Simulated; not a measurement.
# Mn4In4Y4, PBE: a self-consistent calculation at fixed positions

Program: an electronic-structure code (development build), plane waves with its own PAW datasets. The cell is a known structure type with other elements put in, then strained and with its atoms displaced. It was generated, and needn't be a real material.

## Input

Lengths are in Å, energies in eV and positions fractional. Keys for the starting density, mixing and convergence are left out.

```yaml
crystal:
  lattice:
    - [7.11616, 0.025223, -0.101164]
    - [0.014708, 4.427751, -0.024595]
    - [-0.117352, -0.048927, 8.366714]
  atoms:
    - { symbol: Mn, position: [0.157997, 0.240077, 0.052976] }
    - { symbol: Mn, position: [0.354352, 0.738154, 0.552087] }
    - { symbol: Mn, position: [0.648307, 0.234804, 0.450121] }
    - { symbol: Mn, position: [0.844044, 0.742197, 0.934918] }
    - { symbol: In, position: [0.251794, 0.26051, 0.349017] }
    - { symbol: In, position: [0.241225, 0.743635, 0.862157] }
    - { symbol: In, position: [0.779602, 0.268166, 0.132328] }
    - { symbol: In, position: [0.740115, 0.75757, 0.638535] }
    - { symbol: "Y", position: [0.034984, 0.244992, 0.691418] }
    - { symbol: "Y", position: [0.469361, 0.738862, 0.185034] }
    - { symbol: "Y", position: [0.519725, 0.263116, 0.820645] }
    - { symbol: "Y", position: [0.972009, 0.715938, 0.334174] }
kpoints:
  mp_grid: { grid: [3, 4, 2], shift: [0.0, 0.0, 0.5] }
magnetization:
  spin_polarized: false
scf:
  occupations: { method: gaussian, width: 0.1715 }
  lower_state_search: "off"
hamiltonian:
  pseudopotentials: { kind: paw }
  xc: pbe
basis:
  ecutwfc: 420
```

## Result

- Free energy: -53377.4433 eV per cell, -4448.1203 eV per atom (its zero depends on the PAW datasets)
- Energy extrapolated to zero smearing: -53377.2458 eV per cell
- Valence electrons: 156
- k-points at the start of the run: 12
- Spin: not polarised

Electrons near each atom are the smooth valence density's integral over a sphere (radii in Å: Mn 1.40, In 1.40, Y 1.40). The spheres may overlap, only waves up to 11 Å⁻¹ are summed, and the values aren't ionic charges.

| Atom | Electrons |
|---|---|
| Mn 1 | 14.28 |
| Mn 2 | 14.19 |
| Mn 3 | 14.17 |
| Mn 4 | 14.23 |
| In 5 | 11.75 |
| In 6 | 11.74 |
| In 7 | 11.67 |
| In 8 | 11.75 |
| Y 9 | 8.88 |
| Y 10 | 8.86 |
| Y 11 | 8.88 |
| Y 12 | 8.90 |

Long-wave Fourier components of the smooth valence density, as its integral over the cell times exp(-iG·r), in electrons:

| h k l | d, Å | Re | Im |
|---|---|---|---|
| 0 0 1 | 8.364 | 0.26 | 1.44 |
| 1 0 0 | 7.114 | 0.40 | -1.22 |
| 1 0 -1 | 5.496 | 18.8 | -0.87 |
| 1 0 1 | 5.345 | 15.3 | -1.81 |
| 0 1 0 | 4.428 | -3.81 | -0.08 |
| 0 0 2 | 4.182 | 12.4 | 2.44 |
| 0 1 -1 | 3.931 | 19.4 | -3.82 |
| 0 1 1 | 3.895 | -20.8 | -0.60 |
| 1 1 0 | 3.770 | -2.06 | -1.07 |
| 1 -1 0 | 3.748 | 1.10 | 2.30 |
| 1 0 -2 | 3.650 | -8.26 | 0.69 |
| 1 0 2 | 3.562 | 5.37 | 3.21 |
| 2 0 0 | 3.557 | -26.0 | 1.86 |
| 1 1 -1 | 3.469 | -7.92 | -5.35 |

This state isn't known to be the ground state.
